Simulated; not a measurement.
# La2Cu4, PBEsol with spin-orbit coupling: a self-consistent calculation at fixed positions

Program: an electronic-structure code (development build), plane waves with its own PAW datasets. The cell matches entry 1524225 of the Crystallography Open Database, at 0.975 times its volume per atom.

## Input

Lengths are in Å, energies in eV and positions fractional. Keys for the starting density, mixing and convergence are left out.

```yaml
crystal:
  lattice:
    - [4.30876522, 0.0, 3.78715175]
    - [-2.15438261, 3.73149976, 0.0]
    - [4.30876522, 0.0, -3.78715175]
  atoms:
    - { symbol: La, position: [0.0, 0.0, 0.0] }
    - { symbol: La, position: [0.5, 0.0, 0.5] }
    - { symbol: Cu, position: [0.41665, 0.6667, 0.91665], spin: 1, spin_axis: [0.75111, 0.0, -0.66018] }
    - { symbol: Cu, position: [0.91665, 0.6667, 0.41665], spin: 1, spin_axis: [0.75111, 0.0, -0.66018] }
    - { symbol: Cu, position: [0.0833, 0.3333, 0.5833], spin: 1, spin_axis: [0.75111, 0.0, -0.66018] }
    - { symbol: Cu, position: [0.5833, 0.3333, 0.0833], spin: 1, spin_axis: [0.75111, 0.0, -0.66018] }
kpoints:
  mp_grid: { grid: [4, 5, 4], shift: [0.5, 0.0, 0.5] }
magnetization:
  noncollinear: true
  spin_orbit: true
scf:
  occupations: { method: fermi_dirac, width: 0.0594 }
hamiltonian:
  pseudopotentials: { kind: paw_fr }
  xc: pbesol
basis:
  ecutwfc: 420
```

## Result

- Free energy: -38690.5191 eV per cell, -6448.4199 eV per atom (its zero depends on the PAW datasets)
- Energy extrapolated to zero smearing: -38690.4985 eV per cell
- Valence electrons: 98
- k-points at the start of the run: 80
- Spin: spinor wavefunctions, with every site's spin moment under 0.01 μB

Electrons near each atom are the smooth valence density's integral over a sphere (radii in Å: La 1.40, Cu 1.40). The spheres may overlap, only waves up to 11 Å⁻¹ are summed, and the values aren't ionic charges.

| Atom | Electrons |
|---|---|
| La 1 | 8.22 |
| La 2 | 8.22 |
| Cu 3 | 18.56 |
| Cu 4 | 18.56 |
| Cu 5 | 18.56 |
| Cu 6 | 18.56 |

Long-wave Fourier components of the smooth valence density, as its integral over the cell times exp(-iG·r), in electrons:

| h k l | d, Å | Re | Im |
|---|---|---|---|
| 1 0 -1 | 3.787 | -52.7 | 0.00 |
| 1 0 1 | 3.732 | -20.8 | -0.01 |
| 1 -1 1 | 3.732 | -20.8 | -0.01 |
| 0 1 0 | 3.732 | -20.8 | 0.00 |
| 0 0 2 | 2.658 | 33.7 | 0.01 |
| 0 1 -2 | 2.658 | 33.7 | -0.01 |
| 2 0 0 | 2.658 | 33.7 | 0.01 |
| 2 -1 0 | 2.658 | 33.7 | 0.01 |
| 1 1 -1 | 2.658 | 33.7 | 0.00 |
| 1 -1 -1 | 2.658 | 33.7 | 0.00 |
| 2 -1 2 | 2.154 | 51.5 | 0.03 |
| 1 1 1 | 2.154 | 51.5 | 0.01 |
| 1 -2 1 | 2.154 | 51.5 | 0.01 |
| 2 0 -2 | 1.894 | 45.6 | 0.00 |

This state isn't known to be the ground state.
